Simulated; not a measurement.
# Eu2O4N, PBE +U: a self-consistent calculation at fixed positions

Program: an electronic-structure code (development build), plane waves with its own PAW datasets. The cell is a crystal's, with a point defect. It was generated, and needn't be a real material.

## Input

Lengths are in Å, energies in eV and positions fractional. Keys for the starting density, mixing and convergence are left out.

```yaml
crystal:
  lattice:
    - [-2.886096, 5.823278, 2.874383]
    - [2.962837, 0.000202, 2.95072]
    - [2.95086, 2.937931, 0.012179]
  atoms:
    - { symbol: Eu, position: [0.974511, 0.024363, 0.04114], spin: 7.0 }
    - { symbol: Eu, position: [0.520555, 0.454535, 0.01477], spin: 7.0 }
    - { symbol: O, position: [0.093909, 0.347498, 0.248286] }
    - { symbol: O, position: [0.621222, 0.876663, 0.286729] }
    - { symbol: O, position: [0.389841, 0.103286, 0.746595] }
    - { symbol: O, position: [0.852031, 0.666561, 0.774224] }
    - { symbol: "N", position: [0.19582, 0.754771, 0.486539] }
kpoints:
  mp_grid: { grid: [3, 5, 5], shift: [0.0, 0.5, 0.0] }
magnetization:
  spin_polarized: true
scf:
  occupations: { method: fermi_dirac }
  lower_state_search: "off"
hamiltonian:
  pseudopotentials: { kind: paw }
  xc: pbe
  hubbard:
    projectors: all-electron-ortho-atomic
    sites: [{ species: Eu, l: f, u: 6.77, j: 0.55 }]
basis:
  ecutwfc: 420
```

## Result

- Free energy: -20182.3394 eV per cell, -2883.1913 eV per atom (its zero depends on the PAW datasets)
- Energy extrapolated to zero smearing: -20182.2607 eV per cell
- Valence electrons: 63
- k-points at the start of the run: 38
- Spin: collinear
- Total spin moment of the cell: about 13.0 μB

Electrons near each atom are the smooth valence density's integral over a sphere (radii in Å: Eu 1.40, O 0.95, N 1.02). The spheres may overlap, only waves up to 11 Å⁻¹ are summed, and the values aren't ionic charges. The spin moments are the program's own, from other spheres that don't overlap.

| Atom | Electrons | Spin moment, μB |
|---|---|---|
| Eu 1 | 14.60 | 5.87 |
| Eu 2 | 14.57 | 5.87 |
| O 3 | 5.48 | 0.01 |
| O 4 | 5.57 | -0.34 |
| O 5 | 5.44 | -0.35 |
| O 6 | 5.56 | -0.13 |
| N 7 | 4.14 | 1.44 |

Long-wave Fourier components of the smooth valence density, as its integral over the cell times exp(-iG·r), in electrons:

| h k l | d, Å | Re | Im |
|---|---|---|---|
| 1 0 0 | 6.686 | 1.06 | 1.64 |
| 0 1 1 | 3.562 | -3.72 | -9.38 |
| 0 1 0 | 3.552 | 2.61 | -0.37 |
| 1 0 1 | 3.541 | -0.03 | 3.00 |
| 1 1 1 | 3.402 | 15.8 | -3.56 |
| 1 -1 0 | 3.401 | 17.0 | -1.69 |
| 0 0 1 | 3.383 | 16.7 | -3.90 |
| 2 0 0 | 3.343 | 18.8 | -1.46 |
| 1 -1 -1 | 2.937 | 2.97 | 0.49 |
| 1 1 0 | 2.925 | 4.14 | 1.16 |
| 2 0 1 | 2.925 | 3.13 | -1.28 |
| 2 -1 0 | 2.689 | 0.12 | 13.7 |
| 2 1 1 | 2.684 | -4.81 | 3.30 |
| 1 0 -1 | 2.675 | -0.13 | 7.68 |

This state isn't known to be the ground state.
